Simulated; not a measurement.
# Cs2CdSe2N6, PBE: a self-consistent calculation at fixed positions

Program: an electronic-structure code (development build), plane waves with its own PAW datasets. The cell is a known structure type with other elements put in, at an estimated volume. It was generated, and needn't be a real material.

## Input

Lengths are in Å, energies in eV and positions fractional. Keys for the starting density, mixing and convergence are left out.

```yaml
crystal:
  lattice:
    - [5.940595, 0.0, 0.0]
    - [-2.970297, 5.144712, 0.0]
    - [-2.970297, 1.714904, 7.07074]
  atoms:
    - { symbol: Cs, position: [0.80169, 0.19831, 0.40497] }
    - { symbol: Cs, position: [0.19831, 0.80169, 0.59503] }
    - { symbol: Cd, position: [0.0, 0.0, 0.0] }
    - { symbol: Se, position: [0.63057, 0.36943, 0.89161] }
    - { symbol: Se, position: [0.36943, 0.63057, 0.10839] }
    - { symbol: "N", position: [0.74897, 0.25103, 0.78901] }
    - { symbol: "N", position: [0.74897, 0.70893, 0.78901] }
    - { symbol: "N", position: [0.29107, 0.25103, 0.78901] }
    - { symbol: "N", position: [0.25103, 0.74897, 0.21099] }
    - { symbol: "N", position: [0.70893, 0.74897, 0.21099] }
    - { symbol: "N", position: [0.25103, 0.29107, 0.21099] }
kpoints:
  mp_grid: { grid: [4, 4, 3], shift: [0.0, 0.0, 0.5] }
magnetization:
  spin_polarized: false
scf:
  occupations: { method: fermi_dirac }
  lower_state_search: "off"
hamiltonian:
  pseudopotentials: { kind: paw }
  xc: pbe
basis:
  ecutwfc: 420
```

## Result

- Free energy: -32825.6039 eV per cell, -2984.1458 eV per atom (its zero depends on the PAW datasets)
- Energy extrapolated to zero smearing: -32825.3546 eV per cell
- Valence electrons: 100
- k-points at the start of the run: 17
- Spin: not polarised

Electrons near each atom are the smooth valence density's integral over a sphere (radii in Å: Cs 1.40, Cd 1.40, Se 1.40, N 1.02). The spheres may overlap, only waves up to 11 Å⁻¹ are summed, and the values aren't ionic charges.

| Atom | Electrons |
|---|---|
| Cs 1 | 6.72 |
| Cs 2 | 6.72 |
| Cd 3 | 18.66 |
| Se 4 | 16.56 |
| Se 5 | 16.56 |
| N 6 | 4.76 |
| N 7 | 4.76 |
| N 8 | 4.76 |
| N 9 | 4.76 |
| N 10 | 4.76 |
| N 11 | 4.76 |

Long-wave Fourier components of the smooth valence density, as its integral over the cell times exp(-iG·r), in electrons:

| h k l | d, Å | Re | Im |
|---|---|---|---|
| 0 0 1 | 7.071 | 36.0 | 0.00 |
| 0 1 0 | 5.000 | 0.04 | 0.00 |
| 1 0 0 | 5.000 | 0.04 | 0.00 |
| 0 1 1 | 4.629 | 14.1 | 0.00 |
| 1 0 -1 | 4.629 | 14.1 | 0.00 |
| 1 -1 0 | 4.629 | 14.1 | 0.00 |
| 0 1 -1 | 3.693 | -14.6 | 0.00 |
| 1 0 1 | 3.693 | -14.6 | 0.00 |
| 1 -1 -2 | 3.693 | -14.6 | 0.00 |
| 0 0 2 | 3.535 | 2.30 | 0.00 |
| 0 1 2 | 3.273 | 39.2 | 0.00 |
| 1 0 -2 | 3.273 | 39.2 | 0.00 |
| 1 -1 1 | 3.273 | 39.1 | 0.00 |
| 1 1 0 | 2.970 | 34.1 | 0.00 |

This state isn't known to be the ground state.
